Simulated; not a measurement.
# I2Mg2Ba, a composed functional: a self-consistent calculation at fixed positions

Program: an electronic-structure code (development build), plane waves with its own PAW datasets. The cell is a known structure type with other elements put in, at an estimated volume. It was generated, and needn't be a real material.

## Input

Lengths are in Å, energies in eV and positions fractional. Keys for the starting density, mixing and convergence are left out.

```yaml
crystal:
  lattice:
    - [2.519654, 4.364165, 0.0]
    - [-2.519654, 4.364165, 0.0]
    - [0.0, 0.0, 8.523274]
  atoms:
    - { symbol: I, position: [0.3333, 0.3334, 0.2641] }
    - { symbol: I, position: [0.6667, 0.6666, 0.7359] }
    - { symbol: Mg, position: [0.3333, 0.3334, 0.6274] }
    - { symbol: Mg, position: [0.6667, 0.6666, 0.3726] }
    - { symbol: Ba, position: [0.0, 0.0, 0.0] }
kpoints:
  mp_grid: { grid: [3, 3, 1], shift: [0, 0, 0] }
magnetization:
  spin_polarized: false
scf:
  occupations: { method: fermi_dirac }
hamiltonian:
  pseudopotentials: { kind: paw }
  xc: { preset: r2scan0, exx: 0.05 }
basis:
  ecutwfc: 500
```

## Result

The hybrid ran on the mesh above. Its free energy and density were then corrected to a 4×4×2 mesh, by adding the change that an r2SCAN run showed between the two meshes.

- Free energy: -24874.3034 eV per cell, -4974.8607 eV per atom (its zero depends on the PAW datasets)
- Valence electrons: 64
- k-points at the start of the run: 4
- Spin: not polarised

Electrons near each atom are the smooth valence density's integral over a sphere (radii in Å: I 1.40, Mg 1.40, Ba 1.40). The spheres may overlap, only waves up to 11 Å⁻¹ are summed, and the values aren't ionic charges.

| Atom | Electrons |
|---|---|
| I 1 | 15.12 |
| I 2 | 15.12 |
| Mg 3 | 8.78 |
| Mg 4 | 8.78 |
| Ba 5 | 7.35 |

Long-wave Fourier components of the smooth valence density, as its integral over the cell times exp(-iG·r), in electrons:

| h k l | d, Å | Re | Im |
|---|---|---|---|
| 0 0 1 | 8.523 | -7.38 | 0.00 |
| 0 1 0 | 4.364 | -15.6 | 0.00 |
| 1 0 0 | 4.364 | -15.6 | 0.00 |
| 1 1 0 | 4.364 | -15.6 | 0.00 |
| 0 0 2 | 4.262 | -20.3 | 0.00 |
| 0 1 1 | 3.885 | 0.16 | 0.00 |
| 0 1 -1 | 3.885 | 22.7 | 0.00 |
| 1 1 1 | 3.885 | 22.7 | 0.00 |
| 1 1 -1 | 3.885 | 0.15 | 0.00 |
| 1 0 1 | 3.885 | 0.15 | 0.00 |
| 1 0 -1 | 3.885 | 22.7 | 0.00 |
| 0 1 2 | 3.049 | 4.72 | 0.00 |
| 0 1 -2 | 3.049 | 22.9 | 0.00 |
| 1 0 2 | 3.049 | 4.70 | 0.00 |

This state isn't known to be the ground state.
